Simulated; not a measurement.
# Ir6Na2B8, a composed functional: a self-consistent calculation at fixed positions

Program: an electronic-structure code (development build), plane waves with its own PAW datasets. The cell is a known structure type with other elements put in, at an estimated volume. It was generated, and needn't be a real material.

## Input

Lengths are in Å, energies in eV and positions fractional. Keys for the starting density, mixing and convergence are left out.

```yaml
crystal:
  lattice:
    - [7.59011339, 0.0, 0.0]
    - [-3.7950562, 6.57323116, 0.0]
    - [0.0, 0.0, 3.50645556]
  atoms:
    - { symbol: Ir, position: [0.0734, 0.3285, 0.25] }
    - { symbol: Ir, position: [0.7449, 0.0734, 0.75] }
    - { symbol: Ir, position: [0.6715, 0.7449, 0.25] }
    - { symbol: Ir, position: [0.9266, 0.6715, 0.75] }
    - { symbol: Ir, position: [0.2551, 0.9266, 0.25] }
    - { symbol: Ir, position: [0.3285, 0.2551, 0.75] }
    - { symbol: Na, position: [0.3333, 0.6667, 0.75] }
    - { symbol: Na, position: [0.6666, 0.3333, 0.25] }
    - { symbol: B, position: [0.0, 0.0, 0.0] }
    - { symbol: B, position: [0.0, 0.0, 0.5] }
    - { symbol: B, position: [0.395, 0.439, 0.25] }
    - { symbol: B, position: [0.956, 0.395, 0.75] }
    - { symbol: B, position: [0.561, 0.956, 0.25] }
    - { symbol: B, position: [0.605, 0.561, 0.75] }
    - { symbol: B, position: [0.044, 0.605, 0.25] }
    - { symbol: B, position: [0.439, 0.044, 0.75] }
kpoints:
  mp_grid: { grid: [3, 3, 5], shift: [0.0, 0.0, 0.0] }
magnetization:
  spin_polarized: false
scf:
  occupations: { method: fermi_dirac, width: 0.011 }
  lower_state_search: "off"
hamiltonian:
  pseudopotentials: { kind: paw }
  xc: { exchange: slater, correlation: pbe }
basis:
  ecutwfc: 420
```

## Result

- Free energy: -73521.7425 eV per cell, -4595.1089 eV per atom (its zero depends on the PAW datasets)
- Energy extrapolated to zero smearing: -73521.7410 eV per cell
- Valence electrons: 144
- k-points at the start of the run: 15
- Spin: not polarised

Electrons near each atom are the smooth valence density's integral over a sphere (radii in Å: Ir 1.40, Na 1.40, B 1.15). The spheres may overlap, only waves up to 11 Å⁻¹ are summed, and the values aren't ionic charges.

| Atom | Electrons |
|---|---|
| Ir 1 | 16.34 |
| Ir 2 | 16.34 |
| Ir 3 | 16.34 |
| Ir 4 | 16.34 |
| Ir 5 | 16.34 |
| Ir 6 | 16.34 |
| Na 7 | 8.80 |
| Na 8 | 8.80 |
| B 9 | 3.05 |
| B 10 | 3.05 |
| B 11 | 3.07 |
| B 12 | 3.07 |
| B 13 | 3.07 |
| B 14 | 3.07 |
| B 15 | 3.07 |
| B 16 | 3.07 |

Long-wave Fourier components of the smooth valence density, as its integral over the cell times exp(-iG·r), in electrons:

| h k l | d, Å | Re | Im |
|---|---|---|---|
| 1 0 0 | 6.573 | 4.58 | 0.00 |
| 0 1 0 | 6.573 | 4.59 | 0.00 |
| 1 -1 0 | 6.573 | 4.58 | 0.00 |
| 1 1 0 | 3.795 | -15.9 | 0.00 |
| 2 -1 0 | 3.795 | -15.9 | 0.01 |
| 1 -2 0 | 3.795 | -15.9 | 0.00 |
| 2 0 0 | 3.287 | -18.8 | 0.00 |
| 0 2 0 | 3.287 | -18.8 | 0.00 |
| 2 -2 0 | 3.287 | -18.8 | 0.00 |
| 1 0 1 | 3.094 | -1.29 | 0.00 |
| 1 0 -1 | 3.094 | 1.29 | 0.00 |
| 0 1 1 | 3.094 | 1.29 | 0.00 |
| 0 1 -1 | 3.094 | -1.29 | 0.00 |
| 1 -1 1 | 3.094 | 1.29 | 0.00 |

This state isn't known to be the ground state.
